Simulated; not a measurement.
# Mn2O2, HSE06: a self-consistent calculation at fixed positions

Program: an electronic-structure code (development build), plane waves with its own PAW datasets. The cell is strained, with displaced atoms. It was generated, and needn't be a real material.

## Input

Lengths are in Å, energies in eV and positions fractional. Keys for the starting density, mixing and convergence are left out.

```yaml
crystal:
  lattice:
    - [-2.277956, 0.01214, 2.271532]
    - [2.26706, 0.009341, 2.260635]
    - [-0.002799, 4.509142, 0.021482]
  atoms:
    - { symbol: Mn, position: [0.939201, 0.937801, 0.966331], spin: 4.5 }
    - { symbol: Mn, position: [0.563579, 0.539395, 0.493168], spin: -4.5 }
    - { symbol: O, position: [0.990078, 0.946574, 0.527363] }
    - { symbol: O, position: [0.552589, 0.485712, 0.967927] }
kpoints:
  mp_grid: { grid: [6, 6, 4], shift: [0, 0, 0] }
magnetization:
  spin_polarized: true
scf:
  occupations: { method: gaussian, width: 0.0815 }
hamiltonian:
  pseudopotentials: { kind: paw }
  xc: hse06
basis:
  ecutwfc: 420
```

## Result

- Free energy: -8932.0814 eV per cell, -2233.0204 eV per atom (its zero depends on the PAW datasets)
- Energy extrapolated to zero smearing: -8932.0814 eV per cell
- Valence electrons: 42
- k-points at the start of the run: 76
- Spin: collinear
- Total spin moment of the cell: about 0.0 μB

Electrons near each atom are the smooth valence density's integral over a sphere (radii in Å: Mn 1.40, O 0.95). The spheres may overlap, only waves up to 11 Å⁻¹ are summed, and the values aren't ionic charges. The spin moments are the program's own, from other spheres that don't overlap.

| Atom | Electrons | Spin moment, μB |
|---|---|---|
| Mn 1 | 14.46 | 3.89 |
| Mn 2 | 14.31 | -3.90 |
| O 3 | 5.77 | -0.07 |
| O 4 | 5.74 | 0.08 |

Long-wave Fourier components of the smooth valence density, as its integral over the cell times exp(-iG·r), in electrons:

| h k l | d, Å | Re | Im |
|---|---|---|---|
| 0 0 1 | 4.509 | -0.28 | 4.09 |
| 1 0 0 | 3.217 | 0.34 | 10.0 |
| 0 1 0 | 3.201 | -0.73 | 7.87 |
| 1 0 1 | 2.628 | 8.63 | 3.00 |
| 0 1 1 | 2.618 | 9.12 | 1.60 |
| 1 0 -1 | 2.609 | 10.4 | -1.32 |
| 0 1 -1 | 2.603 | 10.7 | -2.57 |
| 1 -1 0 | 2.272 | 23.7 | -3.79 |
| 1 1 0 | 2.266 | 19.6 | 1.35 |
| 0 0 2 | 2.255 | 22.8 | 4.41 |
| 1 1 1 | 2.033 | -2.02 | 10.0 |
| 1 -1 1 | 2.030 | 0.11 | 3.07 |
| 1 -1 -1 | 2.028 | -0.62 | -1.68 |
| 1 1 -1 | 2.017 | 0.76 | 6.03 |

This state isn't known to be the ground state.
